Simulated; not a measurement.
# Yb4In2Ge4, a composed functional: a self-consistent calculation at fixed positions

Program: an electronic-structure code (development build), plane waves with its own PAW datasets. The cell is strained, with displaced atoms. It was generated, and needn't be a real material.

## Input

Lengths are in Å, energies in eV and positions fractional. Keys for the starting density, mixing and convergence are left out.

```yaml
crystal:
  lattice:
    - [7.201808, -0.006101, 0.019388]
    - [-0.006101, 7.148799, -0.033914]
    - [0.011588, -0.020271, 4.331352]
  atoms:
    - { symbol: Yb, position: [0.162774, 0.697852, 0.508164] }
    - { symbol: Yb, position: [0.32766, 0.17681, 0.49162] }
    - { symbol: Yb, position: [0.806588, 0.332887, 0.49082] }
    - { symbol: Yb, position: [0.670804, 0.782858, 0.481327] }
    - { symbol: In, position: [0.980598, 0.017512, 0.980843] }
    - { symbol: In, position: [0.516483, 0.49458, 0.993868] }
    - { symbol: Ge, position: [0.34771, 0.876558, 0.993098] }
    - { symbol: Ge, position: [0.128177, 0.383564, 0.038638] }
    - { symbol: Ge, position: [0.633986, 0.125648, 0.015794] }
    - { symbol: Ge, position: [0.835562, 0.643235, 0.989877] }
kpoints:
  mp_grid: { grid: [3, 3, 4], shift: [0.0, 0.5, 0.5] }
magnetization:
  spin_polarized: false
scf:
  occupations: { method: methfessel_paxton, width: 0.1044 }
  lower_state_search: "off"
hamiltonian:
  pseudopotentials: { kind: paw }
  xc: { exchange: slater, correlation: vwn5 }
basis:
  ecutwfc: 420
```

## Result

- Free energy: -82031.2891 eV per cell, -8203.1289 eV per atom (its zero depends on the PAW datasets)
- Energy extrapolated to zero smearing: -82031.3012 eV per cell
- Valence electrons: 178
- k-points at the start of the run: 18
- Spin: not polarised

Electrons near each atom are the smooth valence density's integral over a sphere (radii in Å: Yb 1.40, In 1.40, Ge 1.40). The spheres may overlap, only waves up to 11 Å⁻¹ are summed, and the values aren't ionic charges.

| Atom | Electrons |
|---|---|
| Yb 1 | 22.10 |
| Yb 2 | 22.10 |
| Yb 3 | 22.14 |
| Yb 4 | 22.22 |
| In 5 | 11.54 |
| In 6 | 11.64 |
| Ge 7 | 13.02 |
| Ge 8 | 12.94 |
| Ge 9 | 13.06 |
| Ge 10 | 13.20 |

Long-wave Fourier components of the smooth valence density, as its integral over the cell times exp(-iG·r), in electrons:

| h k l | d, Å | Re | Im |
|---|---|---|---|
| 1 0 0 | 7.202 | -2.22 | 5.24 |
| 0 1 0 | 7.149 | -3.16 | 3.28 |
| 1 -1 0 | 5.078 | -12.2 | -11.1 |
| 1 1 0 | 5.069 | -14.3 | -6.53 |
| 0 0 1 | 4.331 | -13.1 | -4.58 |
| 1 0 1 | 3.720 | 2.10 | 2.85 |
| 0 1 -1 | 3.720 | 7.65 | -3.94 |
| 1 0 -1 | 3.703 | -0.70 | 0.19 |
| 0 1 1 | 3.689 | 0.00 | -1.59 |
| 2 0 0 | 3.601 | -35.3 | -6.01 |
| 0 2 0 | 3.574 | -34.9 | -3.65 |
| 1 -1 1 | 3.312 | 13.5 | 9.59 |
| 1 1 -1 | 3.298 | 10.5 | -2.47 |
| 1 1 1 | 3.288 | 9.87 | 9.36 |

This state isn't known to be the ground state.
